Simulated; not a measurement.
# C2PtRb2, a composed functional: a self-consistent calculation at fixed positions

Program: an electronic-structure code (development build), plane waves with its own PAW datasets. The cell is strained, with displaced atoms. It was generated, and needn't be a real material.

## Input

Lengths are in Å, energies in eV and positions fractional. Keys for the starting density, mixing and convergence are left out.

```yaml
crystal:
  lattice:
    - [5.33634, -0.005966, 0.076748]
    - [-2.673336, 4.678671, 0.011475]
    - [0.074685, 0.056014, 5.200543]
  atoms:
    - { symbol: C, position: [0.005443, 0.991283, 0.376523] }
    - { symbol: C, position: [0.011692, 0.003991, 0.629317] }
    - { symbol: Pt, position: [0.014522, 0.025413, 0.998884] }
    - { symbol: Rb, position: [0.30614, 0.656936, 0.270603] }
    - { symbol: Rb, position: [0.669261, 0.343934, 0.712859] }
kpoints:
  mp_grid: { grid: [3, 3, 2], shift: [0, 0, 0] }
magnetization:
  spin_polarized: false
scf:
  occupations: { method: fermi_dirac }
hamiltonian:
  pseudopotentials: { kind: paw }
  xc:
    exchange: pbe
    correlation: pbe
    exx: { coeff: 0.402, omega: 0.33 }
basis:
  ecutwfc: 420
```

## Result

The hybrid ran on the mesh above. Its free energy and density were then corrected to a 4×4×4 mesh, by adding the change that a PBE run showed between the two meshes.

- Free energy: -19571.2655 eV per cell, -3914.2531 eV per atom (its zero depends on the PAW datasets)
- Valence electrons: 44
- k-points at the start of the run: 10
- Spin: not polarised

Electrons near each atom are the smooth valence density's integral over a sphere (radii in Å: C 1.06, Pt 1.40, Rb 1.40). The spheres may overlap, only waves up to 11 Å⁻¹ are summed, and the values aren't ionic charges.

| Atom | Electrons |
|---|---|
| C 1 | 4.22 |
| C 2 | 4.26 |
| Pt 3 | 17.42 |
| Rb 4 | 7.48 |
| Rb 5 | 7.48 |

Long-wave Fourier components of the smooth valence density, as its integral over the cell times exp(-iG·r), in electrons:

| h k l | d, Å | Re | Im |
|---|---|---|---|
| 0 0 1 | 5.198 | 8.06 | 0.07 |
| 0 1 0 | 4.675 | 14.1 | -2.23 |
| 1 -1 0 | 4.639 | 14.6 | 0.03 |
| 1 0 0 | 4.628 | 15.9 | -2.08 |
| 1 0 1 | 3.519 | 0.49 | -1.83 |
| 0 1 1 | 3.514 | 17.8 | -1.44 |
| 1 -1 1 | 3.486 | 17.7 | 2.48 |
| 0 1 -1 | 3.439 | 1.12 | -1.77 |
| 1 -1 -1 | 3.437 | 1.25 | 0.74 |
| 1 0 -1 | 3.397 | 17.7 | -0.83 |
| 1 -2 0 | 2.694 | 20.5 | 2.45 |
| 1 1 0 | 2.688 | 20.3 | -2.04 |
| 2 -1 0 | 2.667 | 20.3 | 0.38 |
| 0 0 2 | 2.599 | 3.16 | -0.50 |

This state isn't known to be the ground state.
